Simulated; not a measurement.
# Gd2Sn4, PBE: a self-consistent calculation at fixed positions

Program: an electronic-structure code (development build), plane waves with its own PAW datasets. The cell is a known structure type with other elements put in, then strained and with its atoms displaced. It was generated, and needn't be a real material.

## Input

Lengths are in Å, energies in eV and positions fractional. Keys for the starting density, mixing and convergence are left out.

```yaml
crystal:
  lattice:
    - [4.431594, 0.059797, -0.003359]
    - [2.1053, -8.457528, -0.012977]
    - [0.003298, -0.006002, -4.442574]
  atoms:
    - { symbol: Gd, position: [0.097242, 0.816267, 0.755328] }
    - { symbol: Gd, position: [0.927677, 0.212775, 0.242579] }
    - { symbol: Sn, position: [0.428781, 0.083196, 0.757709] }
    - { symbol: Sn, position: [0.618292, 0.869445, 0.280109] }
    - { symbol: Sn, position: [0.722393, 0.493451, 0.738572] }
    - { symbol: Sn, position: [0.21234, 0.540442, 0.239202] }
kpoints:
  mp_grid: { grid: [4, 2, 4], shift: [0.0, 0.5, 0.5] }
magnetization:
  spin_polarized: false
scf:
  occupations: { method: fermi_dirac }
  lower_state_search: "off"
hamiltonian:
  pseudopotentials: { kind: paw }
  xc: pbe
basis:
  ecutwfc: 420
```

## Result

- Free energy: -42750.2019 eV per cell, -7125.0337 eV per atom (its zero depends on the PAW datasets)
- Energy extrapolated to zero smearing: -42749.3341 eV per cell
- Valence electrons: 92
- k-points at the start of the run: 16
- Spin: not polarised

Electrons near each atom are the smooth valence density's integral over a sphere (radii in Å: Gd 1.40, Sn 1.40). The spheres may overlap, only waves up to 11 Å⁻¹ are summed, and the values aren't ionic charges.

| Atom | Electrons |
|---|---|
| Gd 1 | 15.92 |
| Gd 2 | 15.80 |
| Sn 3 | 12.37 |
| Sn 4 | 12.34 |
| Sn 5 | 12.20 |
| Sn 6 | 12.21 |

Long-wave Fourier components of the smooth valence density, as its integral over the cell times exp(-iG·r), in electrons:

| h k l | d, Å | Re | Im |
|---|---|---|---|
| 0 1 0 | 8.485 | 5.13 | 4.77 |
| 0 0 1 | 4.443 | -0.44 | 0.29 |
| 1 0 0 | 4.315 | 6.57 | 0.84 |
| 1 1 0 | 4.259 | 1.56 | -3.17 |
| 0 2 0 | 4.243 | 3.03 | 1.08 |
| 0 1 1 | 3.940 | -9.43 | 2.27 |
| 0 1 -1 | 3.931 | 8.44 | -5.48 |
| 1 -1 0 | 3.534 | -13.3 | 0.53 |
| 1 2 0 | 3.444 | -26.5 | 0.36 |
| 1 0 1 | 3.096 | 5.54 | -8.15 |
| 1 0 -1 | 3.094 | -1.99 | 3.38 |
| 1 1 1 | 3.078 | 3.01 | 4.93 |
| 0 2 1 | 3.072 | -2.58 | 5.86 |
| 1 1 -1 | 3.071 | 0.31 | -2.74 |

This state isn't known to be the ground state.
